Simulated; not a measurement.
# Co2N4H2, r2SCAN: a self-consistent calculation at fixed positions

Program: an electronic-structure code (development build), plane waves with its own PAW datasets. The cell is a known structure type with other elements put in, at an estimated volume. It was generated, and needn't be a real material.

## Input

Lengths are in Å, energies in eV and positions fractional. Keys for the starting density, mixing and convergence are left out.

```yaml
crystal:
  lattice:
    - [1.618416, 2.803175, 0.0]
    - [-1.618416, 2.803175, 0.0]
    - [0.0, 0.0, 9.460042]
  atoms:
    - { symbol: Co, position: [0.0, 0.0, 0.5] }
    - { symbol: Co, position: [0.0, 0.0, 0.0] }
    - { symbol: "N", position: [0.6667, 0.6666, 0.3805] }
    - { symbol: "N", position: [0.3334, 0.3333, 0.8805] }
    - { symbol: "N", position: [0.6667, 0.6666, 0.1195] }
    - { symbol: "N", position: [0.3333, 0.3333, 0.6195] }
    - { symbol: H, position: [0.6667, 0.6666, 0.25] }
    - { symbol: H, position: [0.3334, 0.3333, 0.75] }
kpoints:
  mp_grid: { grid: [6, 6, 2], shift: [0.0, 0.0, 0.5] }
magnetization:
  spin_polarized: false
scf:
  occupations: { method: cold, width: 0.0318 }
  lower_state_search: "off"
hamiltonian:
  pseudopotentials: { kind: paw }
  xc: r2scan
basis:
  ecutwfc: 500
```

## Result

- Free energy: -11824.7983 eV per cell, -1478.0998 eV per atom (its zero depends on the PAW datasets)
- Energy extrapolated to zero smearing: -11824.7970 eV per cell
- Valence electrons: 56
- k-points at the start of the run: 36
- Spin: not polarised

Electrons near each atom are the smooth valence density's integral over a sphere (radii in Å: Co 1.39, N 1.02, H 0.66). The spheres may overlap, only waves up to 11 Å⁻¹ are summed, and the values aren't ionic charges.

| Atom | Electrons |
|---|---|
| Co 1 | 16.33 |
| Co 2 | 16.33 |
| N 3 | 4.59 |
| N 4 | 4.59 |
| N 5 | 4.59 |
| N 6 | 4.59 |
| H 7 | 0.82 |
| H 8 | 0.82 |

Long-wave Fourier components of the smooth valence density, as its integral over the cell times exp(-iG·r), in electrons:

| h k l | d, Å | Re | Im |
|---|---|---|---|
| 0 0 2 | 4.730 | 29.0 | 0.00 |
| 0 1 0 | 2.803 | 17.3 | 0.00 |
| 1 0 0 | 2.803 | 17.3 | 0.00 |
| 1 1 0 | 2.803 | 17.3 | 0.00 |
| 0 1 1 | 2.688 | 7.85 | 0.00 |
| 0 1 -1 | 2.688 | -7.85 | 0.00 |
| 1 0 1 | 2.688 | 7.85 | 0.00 |
| 1 0 -1 | 2.688 | -7.85 | 0.00 |
| 1 1 1 | 2.688 | -7.85 | 0.00 |
| 1 1 -1 | 2.688 | 7.85 | 0.00 |
| 0 1 2 | 2.412 | 22.0 | 0.00 |
| 0 1 -2 | 2.412 | 22.0 | 0.00 |
| 1 0 2 | 2.412 | 22.0 | 0.00 |
| 1 0 -2 | 2.412 | 22.0 | 0.00 |

This state isn't known to be the ground state.
